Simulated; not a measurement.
# Li2PbSiS4, r2SCAN: a self-consistent calculation at fixed positions

Program: an electronic-structure code (development build), plane waves with its own PAW datasets. The cell is strained, with displaced atoms. It was generated, and needn't be a real material.

## Input

Lengths are in Å, energies in eV and positions fractional. Keys for the starting density, mixing and convergence are left out.

```yaml
crystal:
  lattice:
    - [-3.210386, 3.392423, 3.870874]
    - [3.389026, -3.28037, 3.926512]
    - [3.121843, 3.191827, -3.777244]
  atoms:
    - { symbol: Li, position: [0.733119, 0.233287, 0.477257] }
    - { symbol: Li, position: [0.245764, 0.778872, 0.471145] }
    - { symbol: Pb, position: [0.529862, 0.531264, 0.038643] }
    - { symbol: Si, position: [0.017908, 0.011071, 0.995473] }
    - { symbol: S, position: [0.331163, 0.354458, 0.382747] }
    - { symbol: S, position: [0.691759, 0.057959, 0.020082] }
    - { symbol: S, position: [0.924593, 0.994758, 0.627981] }
    - { symbol: S, position: [0.071262, 0.677201, 0.020223] }
kpoints:
  mp_grid: { grid: [4, 4, 4], shift: [0.5, 0.0, 0.0] }
magnetization:
  spin_polarized: false
scf:
  occupations: { method: cold, width: 0.0173 }
  lower_state_search: "off"
hamiltonian:
  pseudopotentials: { kind: paw }
  xc: r2scan
basis:
  ecutwfc: 500
```

## Result

- Free energy: -16601.1254 eV per cell, -2075.1407 eV per atom (its zero depends on the PAW datasets)
- Energy extrapolated to zero smearing: -16601.1254 eV per cell
- Valence electrons: 48
- k-points at the start of the run: 32
- Spin: not polarised

Electrons near each atom are the smooth valence density's integral over a sphere (radii in Å: Li 1.40, Pb 1.40, Si 1.40, S 1.32). The spheres may overlap, only waves up to 11 Å⁻¹ are summed, and the values aren't ionic charges.

| Atom | Electrons |
|---|---|
| Li 1 | 2.88 |
| Li 2 | 2.78 |
| Pb 3 | 11.74 |
| Si 4 | 4.37 |
| S 5 | 5.45 |
| S 6 | 5.48 |
| S 7 | 5.62 |
| S 8 | 5.44 |

Long-wave Fourier components of the smooth valence density, as its integral over the cell times exp(-iG·r), in electrons:

| h k l | d, Å | Re | Im |
|---|---|---|---|
| 0 1 0 | 5.110 | -3.38 | 0.86 |
| 1 0 0 | 5.101 | -3.97 | 2.14 |
| 0 1 -1 | 4.955 | -5.63 | -0.40 |
| 1 0 -1 | 4.882 | -2.84 | -1.23 |
| 1 -1 0 | 4.692 | 9.95 | 2.64 |
| 0 0 1 | 4.562 | 9.96 | -4.02 |
| 1 1 -1 | 3.894 | 3.53 | -0.81 |
| 1 -1 1 | 3.290 | 3.46 | -1.14 |
| 1 -1 -1 | 3.252 | 4.85 | 0.32 |
| 1 1 0 | 3.043 | 13.0 | 6.45 |
| 0 2 -1 | 3.015 | 9.69 | -10.5 |
| 2 0 -1 | 2.978 | 12.1 | -10.3 |
| 1 1 -2 | 2.887 | 10.9 | 7.54 |
| 1 -2 0 | 2.784 | -8.92 | 4.47 |

This state isn't known to be the ground state.
